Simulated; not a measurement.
# Cd2Er4S8, PBE: a self-consistent calculation at fixed positions

Program: an electronic-structure code (development build), plane waves with its own PAW datasets. The cell matches entry 1525393 of the Crystallography Open Database, at 1.036 times its volume per atom.

## Input

Lengths are in Å, energies in eV and positions fractional. Keys for the starting density, mixing and convergence are left out.

```yaml
crystal:
  lattice:
    - [0.0, 5.615685, 5.615685]
    - [5.615685, 0.0, 5.615685]
    - [5.615685, 5.615685, 0.0]
  atoms:
    - { symbol: Cd, position: [0.125, 0.125, 0.125] }
    - { symbol: Cd, position: [0.875, 0.875, 0.875] }
    - { symbol: Er, position: [0.5, 0.5, 0.5] }
    - { symbol: Er, position: [0.0, 0.5, 0.5] }
    - { symbol: Er, position: [0.5, 0.5, 0.0] }
    - { symbol: Er, position: [0.5, 0.0, 0.5] }
    - { symbol: S, position: [0.2591, 0.2591, 0.2591] }
    - { symbol: S, position: [0.2773, 0.7409, 0.7409] }
    - { symbol: S, position: [0.2591, 0.2591, 0.7227] }
    - { symbol: S, position: [0.7409, 0.2773, 0.7409] }
    - { symbol: S, position: [0.7227, 0.2591, 0.2591] }
    - { symbol: S, position: [0.7409, 0.7409, 0.7409] }
    - { symbol: S, position: [0.2591, 0.7227, 0.2591] }
    - { symbol: S, position: [0.7409, 0.7409, 0.2773] }
kpoints:
  mp_grid: { grid: [3, 3, 3], shift: [0.0, 0.0, 0.0] }
magnetization:
  spin_polarized: false
scf:
  occupations: { method: fermi_dirac, width: 0.0148 }
  lower_state_search: "off"
hamiltonian:
  pseudopotentials: { kind: paw }
  xc: pbe
basis:
  ecutwfc: 420
```

## Result

- Free energy: -72088.5923 eV per cell, -5149.1852 eV per atom (its zero depends on the PAW datasets)
- Energy extrapolated to zero smearing: -72088.5477 eV per cell
- Valence electrons: 176
- k-points at the start of the run: 4
- Spin: not polarised

Electrons near each atom are the smooth valence density's integral over a sphere (radii in Å: Cd 1.40, Er 1.40, S 1.32). The spheres may overlap, only waves up to 11 Å⁻¹ are summed, and the values aren't ionic charges.

| Atom | Electrons |
|---|---|
| Cd 1 | 18.63 |
| Cd 2 | 18.63 |
| Er 3 | 20.00 |
| Er 4 | 20.00 |
| Er 5 | 20.00 |
| Er 6 | 20.00 |
| S 7 | 5.36 |
| S 8 | 5.36 |
| S 9 | 5.36 |
| S 10 | 5.36 |
| S 11 | 5.36 |
| S 12 | 5.36 |
| S 13 | 5.36 |
| S 14 | 5.36 |

Long-wave Fourier components of the smooth valence density, as its integral over the cell times exp(-iG·r), in electrons:

| h k l | d, Å | Re | Im |
|---|---|---|---|
| 0 0 1 | 6.484 | -17.2 | 0.00 |
| 0 1 0 | 6.484 | -17.2 | 0.00 |
| 1 0 0 | 6.484 | -17.2 | 0.00 |
| 1 1 1 | 6.484 | 17.2 | 0.00 |
| 0 1 -1 | 3.971 | 31.5 | 0.00 |
| 1 0 -1 | 3.971 | 31.5 | 0.00 |
| 1 1 2 | 3.971 | -31.5 | 0.00 |
| 1 2 1 | 3.971 | -31.5 | 0.00 |
| 1 -1 0 | 3.971 | 31.5 | 0.00 |
| 2 1 1 | 3.971 | -31.5 | 0.00 |
| 1 1 -1 | 3.386 | 50.8 | 0.00 |
| 1 2 0 | 3.386 | -50.8 | 0.00 |
| 2 1 0 | 3.386 | -50.8 | 0.00 |
| 2 2 1 | 3.386 | -50.8 | 0.00 |

This state isn't known to be the ground state.
